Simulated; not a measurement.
# Si2, r2SCAN: a self-consistent calculation at fixed positions

Program: an electronic-structure code (development build), plane waves with its own PAW datasets. The system is an isolated atom, molecule or cluster in a periodic box.

## Input

Lengths are in Å, energies in eV and positions fractional. Keys for the starting density, mixing and convergence are left out.

```yaml
crystal:
  lattice:
    - [12.176696, 0.0, 0.0]
    - [0.0, 12.496479, 0.0]
    - [0.0, 0.0, 10.528345]
  atoms:
    - { symbol: Si, position: [0.253408, 0.365674, 0.141275] }
    - { symbol: Si, position: [0.123425, 0.223697, 0.164257] }
kpoints:
  mp_grid: { grid: [1, 1, 1], shift: [0.0, 0.0, 0.0] }
magnetization:
  spin_polarized: false
scf:
  occupations: { method: fermi_dirac }
  lower_state_search: "off"
hamiltonian:
  pseudopotentials: { kind: paw }
  xc: r2scan
basis:
  ecutwfc: 500
```

## Result

- Free energy: -1271.5148 eV per cell, -635.7574 eV per atom (its zero depends on the PAW datasets)
- Energy extrapolated to zero smearing: -1271.3374 eV per cell
- Valence electrons: 8
- k-points at the start of the run: 1
- Spin: not polarised

Electrons near each atom are the smooth valence density's integral over a sphere (radii in Å: Si 1.40). The spheres may overlap, only waves up to 11 Å⁻¹ are summed, and the values aren't ionic charges.

| Atom | Electrons |
|---|---|
| Si 1 | 2.77 |
| Si 2 | 2.77 |

Long-wave Fourier components of the smooth valence density, as its integral over the cell times exp(-iG·r), in electrons:

| h k l | d, Å | Re | Im |
|---|---|---|---|
| 0 1 0 | 12.496 | -1.84 | -6.38 |
| 1 0 0 | 12.177 | 2.54 | -6.23 |
| 0 0 1 | 10.528 | 4.09 | -5.84 |
| 1 1 0 | 8.721 | -4.38 | -0.47 |
| 1 -1 0 | 8.721 | 5.33 | 4.21 |
| 0 1 1 | 8.052 | -5.80 | -1.99 |
| 0 1 -1 | 8.052 | 3.58 | -4.44 |
| 1 0 1 | 7.964 | -3.36 | -5.21 |
| 1 0 -1 | 7.964 | 5.66 | -1.29 |
| 1 1 1 | 6.716 | -2.80 | 3.21 |
| 1 1 -1 | 6.716 | -1.74 | -3.15 |
| 1 -1 1 | 6.716 | 5.80 | -1.74 |
| 1 -1 -1 | 6.716 | -0.35 | 6.08 |
| 0 2 0 | 6.248 | -3.05 | 1.92 |

This state isn't known to be the ground state.
